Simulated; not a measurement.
# Zn2Cr4O8F, PBE: a self-consistent calculation at fixed positions

Program: an electronic-structure code (development build), plane waves with its own PAW datasets. The cell is a crystal's, with a point defect. It was generated, and needn't be a real material.

## Input

Lengths are in Å, energies in eV and positions fractional. Keys for the starting density, mixing and convergence are left out.

```yaml
crystal:
  lattice:
    - [-0.062913, 4.229771, 4.086751]
    - [4.153107, 0.057794, 3.966043]
    - [4.198148, 4.154105, 0.012753]
  atoms:
    - { symbol: Zn, position: [0.134588, 0.141229, 0.122573] }
    - { symbol: Zn, position: [0.90609, 0.867037, 0.856902] }
    - { symbol: Cr, position: [0.443849, 0.518035, 0.501042], spin: 3.0 }
    - { symbol: Cr, position: [0.972407, 0.530089, 0.459172], spin: 3.0 }
    - { symbol: Cr, position: [0.493422, 0.526262, 0.963675], spin: 3.0 }
    - { symbol: Cr, position: [0.516027, 0.960718, 0.49605], spin: 3.0 }
    - { symbol: O, position: [0.295139, 0.242185, 0.254718] }
    - { symbol: O, position: [0.288163, 0.731969, 0.698205] }
    - { symbol: O, position: [0.294313, 0.250439, 0.701924] }
    - { symbol: O, position: [0.71684, 0.309242, 0.740987] }
    - { symbol: O, position: [0.695457, 0.293214, 0.265384] }
    - { symbol: O, position: [0.731457, 0.733254, 0.740288] }
    - { symbol: O, position: [0.282451, 0.73521, 0.216085] }
    - { symbol: O, position: [0.71671, 0.770015, 0.264754] }
    - { symbol: F, position: [0.803255, 0.509965, 0.097253] }
kpoints:
  mp_grid: { grid: [4, 4, 4], shift: [0.5, 0.0, 0.0] }
magnetization:
  spin_polarized: true
scf:
  occupations: { method: fermi_dirac, width: 0.0166 }
hamiltonian:
  pseudopotentials: { kind: paw }
  xc: pbe
total_charge: 1
basis:
  ecutwfc: 420
```

## Result

- Free energy: -25502.6949 eV per cell, -1700.1797 eV per atom (its zero depends on the PAW datasets)
- Energy extrapolated to zero smearing: -25502.6939 eV per cell
- Valence electrons: 134
- k-points at the start of the run: 32
- Spin: collinear
- Total spin moment of the cell: about 0.0 μB

Electrons near each atom are the smooth valence density's integral over a sphere (radii in Å: Zn 1.40, Cr 1.40, O 0.95, F 0.96). The spheres may overlap, only waves up to 11 Å⁻¹ are summed, and the values aren't ionic charges. The spin moments are the program's own, from other spheres that don't overlap.

| Atom | Electrons | Spin moment, μB |
|---|---|---|
| Zn 1 | 11.84 | 0.00 |
| Zn 2 | 11.86 | -0.01 |
| Cr 3 | 15.29 | -1.85 |
| Cr 4 | 13.84 | 2.18 |
| Cr 5 | 14.77 | 1.98 |
| Cr 6 | 14.78 | -1.94 |
| O 7 | 5.76 | 0.00 |
| O 8 | 5.90 | -0.01 |
| O 9 | 5.78 | -0.06 |
| O 10 | 5.74 | 0.03 |
| O 11 | 5.98 | -0.04 |
| O 12 | 5.82 | -0.01 |
| O 13 | 5.77 | 0.00 |
| O 14 | 5.85 | -0.02 |
| F 15 | 7.05 | -0.05 |

Long-wave Fourier components of the smooth valence density, as its integral over the cell times exp(-iG·r), in electrons:

| h k l | d, Å | Re | Im |
|---|---|---|---|
| 1 0 0 | 4.867 | -15.6 | 2.58 |
| 1 1 1 | 4.769 | 5.65 | 1.34 |
| 0 0 1 | 4.748 | -8.43 | -3.42 |
| 0 1 0 | 4.678 | -20.0 | 8.72 |
| 0 1 1 | 4.206 | -6.48 | -1.62 |
| 1 0 1 | 4.161 | 5.96 | 0.48 |
| 1 1 0 | 4.017 | -2.67 | -6.22 |
| 1 -1 0 | 2.963 | 16.5 | -4.01 |
| 1 1 2 | 2.953 | -20.8 | -2.09 |
| 1 0 -1 | 2.944 | 16.0 | 6.06 |
| 2 1 1 | 2.938 | -18.4 | 6.16 |
| 1 2 1 | 2.868 | -12.8 | 9.15 |
| 0 1 -1 | 2.844 | 12.1 | -4.80 |
| 1 -1 -1 | 2.552 | 25.2 | -11.7 |

This state isn't known to be the ground state.
